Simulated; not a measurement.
# Y2Ir3, BLYP: a self-consistent calculation at fixed positions

Program: an electronic-structure code (development build), plane waves with its own PAW datasets. The cell is a crystal's, with a point defect. It was generated, and needn't be a real material.

## Input

Lengths are in Å, energies in eV and positions fractional. Keys for the starting density, mixing and convergence are left out.

```yaml
crystal:
  lattice:
    - [-0.000166, 3.655519, 3.65982]
    - [3.659099, -0.000362, 3.660015]
    - [3.657892, 3.654507, 0.000846]
  atoms:
    - { symbol: "Y", position: [0.991621, 0.026451, 0.965574] }
    - { symbol: "Y", position: [0.228077, 0.28132, 0.256728] }
    - { symbol: Ir, position: [0.109143, 0.592955, 0.648745] }
    - { symbol: Ir, position: [0.630098, 0.654939, 0.10021] }
    - { symbol: Ir, position: [0.632709, 0.143076, 0.618136] }
kpoints:
  mp_grid: { grid: [4, 4, 4], shift: [0.0, 0.0, 0.0] }
magnetization:
  spin_polarized: false
scf:
  occupations: { method: fermi_dirac, width: 0.014 }
  lower_state_search: "off"
hamiltonian:
  pseudopotentials: { kind: paw }
  xc: blyp
basis:
  ecutwfc: 420
```

## Result

- Free energy: -43606.8633 eV per cell, -8721.3727 eV per atom (its zero depends on the PAW datasets)
- Energy extrapolated to zero smearing: -43606.8615 eV per cell
- Valence electrons: 73
- k-points at the start of the run: 36
- Spin: not polarised

Electrons near each atom are the smooth valence density's integral over a sphere (radii in Å: Y 1.40, Ir 1.40). The spheres may overlap, only waves up to 11 Å⁻¹ are summed, and the values aren't ionic charges.

| Atom | Electrons |
|---|---|
| Y 1 | 9.13 |
| Y 2 | 9.10 |
| Ir 3 | 16.29 |
| Ir 4 | 16.24 |
| Ir 5 | 16.23 |

Long-wave Fourier components of the smooth valence density, as its integral over the cell times exp(-iG·r), in electrons:

| h k l | d, Å | Re | Im |
|---|---|---|---|
| 0 1 0 | 4.224 | -4.28 | -0.66 |
| 1 0 0 | 4.224 | 0.76 | 4.02 |
| 1 1 1 | 4.224 | -19.5 | -18.9 |
| 0 0 1 | 4.222 | 0.00 | 5.82 |
| 1 1 0 | 3.659 | -4.22 | 11.0 |
| 0 1 1 | 3.659 | 2.06 | 13.5 |
| 1 0 1 | 3.655 | -1.15 | 12.7 |
| 1 2 1 | 2.588 | 16.2 | 1.22 |
| 1 0 -1 | 2.587 | 0.52 | -1.23 |
| 2 1 1 | 2.586 | 17.0 | -3.51 |
| 1 -1 0 | 2.586 | -0.07 | 4.13 |
| 0 1 -1 | 2.586 | -0.02 | 4.83 |
| 1 1 2 | 2.585 | 16.7 | -0.67 |
| 2 2 1 | 2.207 | 9.24 | -5.61 |

This state isn't known to be the ground state.
